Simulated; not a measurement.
# Cl8Ba7H8, a composed functional: a self-consistent calculation at fixed positions

Program: an electronic-structure code (development build), plane waves with its own PAW datasets. The cell is a crystal's, with a point defect. It was generated, and needn't be a real material. It carries a charge of -1 e.

## Input

Lengths are in Å, energies in eV and positions fractional. Keys for the starting density, mixing and convergence are left out.

```yaml
crystal:
  lattice:
    - [4.465923, 4.400332, -7.269284]
    - [0.048981, 8.873203, 0.073771]
    - [4.370471, 0.08525, 7.26309]
  atoms:
    - { symbol: Cl, position: [0.345923, 0.44879, 0.933728] }
    - { symbol: Cl, position: [0.299318, 0.975141, 0.955457] }
    - { symbol: Cl, position: [0.793911, 0.222349, 0.464403] }
    - { symbol: Cl, position: [0.809525, 0.713617, 0.469713] }
    - { symbol: Cl, position: [0.165825, 0.290983, 0.516941] }
    - { symbol: Cl, position: [0.202885, 0.779738, 0.520471] }
    - { symbol: Cl, position: [0.687492, 0.055368, 0.042276] }
    - { symbol: Cl, position: [0.718019, 0.503073, 0.067011] }
    - { symbol: Ba, position: [0.053688, 0.132786, 0.244054] }
    - { symbol: Ba, position: [0.004585, 0.641234, 0.214011] }
    - { symbol: Ba, position: [0.492197, 0.865223, 0.743042] }
    - { symbol: Ba, position: [0.478064, 0.14111, 0.247741] }
    - { symbol: Ba, position: [0.446648, 0.622833, 0.249468] }
    - { symbol: Ba, position: [0.010264, 0.341516, 0.797268] }
    - { symbol: Ba, position: [0.956796, 0.86493, 0.770693] }
    - { symbol: H, position: [0.383303, 0.419266, 0.346798] }
    - { symbol: H, position: [0.386874, 0.916673, 0.37845] }
    - { symbol: H, position: [0.867659, 0.193875, 0.842638] }
    - { symbol: H, position: [0.910028, 0.657104, 0.884218] }
    - { symbol: H, position: [0.156552, 0.289876, 0.107337] }
    - { symbol: H, position: [0.126724, 0.803422, 0.128423] }
    - { symbol: H, position: [0.603142, 0.084714, 0.620488] }
    - { symbol: H, position: [0.613212, 0.552833, 0.609548] }
kpoints:
  mp_grid: { grid: [3, 3, 3], shift: [0.5, 0.0, 0.5] }
magnetization:
  spin_polarized: false
scf:
  occupations: { method: fermi_dirac }
  lower_state_search: "off"
hamiltonian:
  pseudopotentials: { kind: paw }
  xc:
    exchange: { pbe: { weight: 1.0, kappa: 0.714, mu: 0.2572 } }
    correlation: pbe
total_charge: -1
basis:
  ecutwfc: 420
```

## Result

- Free energy: -50722.5255 eV per cell, -2205.3272 eV per atom (its zero depends on the PAW datasets)
- Energy extrapolated to zero smearing: -50722.3919 eV per cell
- Valence electrons: 135
- k-points at the start of the run: 14
- Spin: not polarised

Electrons near each atom are the smooth valence density's integral over a sphere (radii in Å: Cl 1.28, Ba 1.40, H 0.66). The spheres may overlap, only waves up to 11 Å⁻¹ are summed, and the values aren't ionic charges.

| Atom | Electrons |
|---|---|
| Cl 1 | 6.21 |
| Cl 2 | 6.28 |
| Cl 3 | 6.22 |
| Cl 4 | 6.22 |
| Cl 5 | 6.25 |
| Cl 6 | 6.22 |
| Cl 7 | 6.21 |
| Cl 8 | 6.22 |
| Ba 9 | 7.38 |
| Ba 10 | 7.35 |
| Ba 11 | 7.32 |
| Ba 12 | 7.38 |
| Ba 13 | 7.37 |
| Ba 14 | 7.39 |
| Ba 15 | 7.36 |
| H 16 | 0.64 |
| H 17 | 0.64 |
| H 18 | 0.60 |
| H 19 | 0.67 |
| H 20 | 0.69 |
| H 21 | 0.67 |
| H 22 | 0.57 |
| H 23 | 0.56 |

Long-wave Fourier components of the smooth valence density, as the integral over the cell of the density times exp(-iG·r), in electrons:

| h k l | d, Å | Re | Im |
|---|---|---|---|
| 1 1 0 | 7.658 | -4.65 | -4.92 |
| 0 1 0 | 7.652 | 4.65 | 1.47 |
| 1 0 0 | 7.573 | 7.34 | -4.44 |
| 0 0 1 | 7.506 | 3.99 | -9.42 |
| 1 0 -1 | 7.284 | -7.55 | -6.69 |
| 0 1 1 | 6.188 | -6.03 | 3.09 |
| 1 1 -1 | 6.066 | -4.92 | 6.67 |
| 1 1 1 | 4.855 | 2.93 | -2.97 |
| 0 1 -1 | 4.793 | 3.90 | -7.94 |
| 1 -1 -1 | 4.731 | 8.66 | -1.21 |
| 2 1 -1 | 4.678 | 7.73 | -4.69 |
| 1 2 0 | 4.436 | -6.35 | 4.97 |
| 1 0 1 | 4.406 | -6.26 | 4.77 |
| 2 1 0 | 4.389 | -6.89 | -0.28 |

This state isn't known to be the ground state.
